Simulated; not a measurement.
# Eu4Ga3Hf, PBE: a self-consistent calculation at fixed positions

Program: an electronic-structure code (development build), plane waves with its own PAW datasets. The cell is a crystal's, with a point defect. It was generated, and needn't be a real material.

## Input

Lengths are in Å, energies in eV and positions fractional. Keys for the starting density, mixing and convergence are left out.

```yaml
crystal:
  lattice:
    - [5.798724, -0.000315, 0.020883]
    - [0.593604, 6.179133, 0.002908]
    - [1.257742, 2.311887, 5.919831]
  atoms:
    - { symbol: Eu, position: [0.249395, 0.178397, 0.029022], spin: 7.0 }
    - { symbol: Eu, position: [0.738998, 0.847983, 0.920981], spin: 7.0 }
    - { symbol: Eu, position: [0.676029, 0.354306, 0.334569], spin: 7.0 }
    - { symbol: Eu, position: [0.335663, 0.670507, 0.654883], spin: 7.0 }
    - { symbol: Ga, position: [0.103747, 0.238504, 0.538411] }
    - { symbol: Ga, position: [0.847264, 0.746371, 0.413461] }
    - { symbol: Hf, position: [0.222404, 0.628541, 0.156747] }
    - { symbol: Ga, position: [0.797335, 0.445852, 0.743091] }
kpoints:
  mp_grid: { grid: [3, 3, 3], shift: [0.0, 0.0, 0.5] }
magnetization:
  spin_polarized: true
scf:
  occupations: { method: fermi_dirac }
  lower_state_search: "off"
hamiltonian:
  pseudopotentials: { kind: paw }
  xc: pbe
basis:
  ecutwfc: 420
```

## Result

- Free energy: -62136.6218 eV per cell, -7767.0777 eV per atom (its zero depends on the PAW datasets)
- Energy extrapolated to zero smearing: -62136.4284 eV per cell
- Valence electrons: 133
- k-points at the start of the run: 14
- Spin: collinear
- Total spin moment of the cell: about 29.0 μB

Electrons near each atom are the smooth valence density's integral over a sphere (radii in Å: Eu 1.40, Ga 1.40, Hf 1.40). The spheres may overlap, only waves up to 11 Å⁻¹ are summed, and the values aren't ionic charges. The spin moments are the program's own, from other spheres that don't overlap.

| Atom | Electrons | Spin moment, μB |
|---|---|---|
| Eu 1 | 14.85 | 6.81 |
| Eu 2 | 14.87 | 6.78 |
| Eu 3 | 14.87 | 6.71 |
| Eu 4 | 14.86 | 6.71 |
| Ga 5 | 12.06 | -0.01 |
| Ga 6 | 12.25 | -0.01 |
| Hf 7 | 24.04 | 0.21 |
| Ga 8 | 12.25 | -0.01 |

Long-wave Fourier components of the smooth valence density, as its integral over the cell times exp(-iG·r), in electrons:

| h k l | d, Å | Re | Im |
|---|---|---|---|
| 0 0 1 | 5.915 | 2.23 | -7.11 |
| 0 1 0 | 5.755 | -27.4 | 12.8 |
| 1 0 0 | 5.683 | 8.77 | -8.53 |
| 0 1 1 | 5.172 | 11.1 | 13.8 |
| 1 0 1 | 4.512 | -17.1 | -16.2 |
| 1 1 1 | 4.208 | 10.9 | 5.25 |
| 1 1 0 | 4.093 | 0.86 | 1.21 |
| 1 -1 0 | 3.996 | 1.11 | 6.47 |
| 1 0 -1 | 3.781 | 4.89 | -11.4 |
| 0 1 -1 | 3.532 | 8.52 | 0.49 |
| 1 -1 -1 | 3.531 | 9.64 | -1.38 |
| 0 1 2 | 3.135 | 30.1 | 4.83 |
| 1 -1 1 | 3.128 | -7.04 | 10.8 |
| 0 2 1 | 3.063 | 0.44 | -0.08 |

This state isn't known to be the ground state.
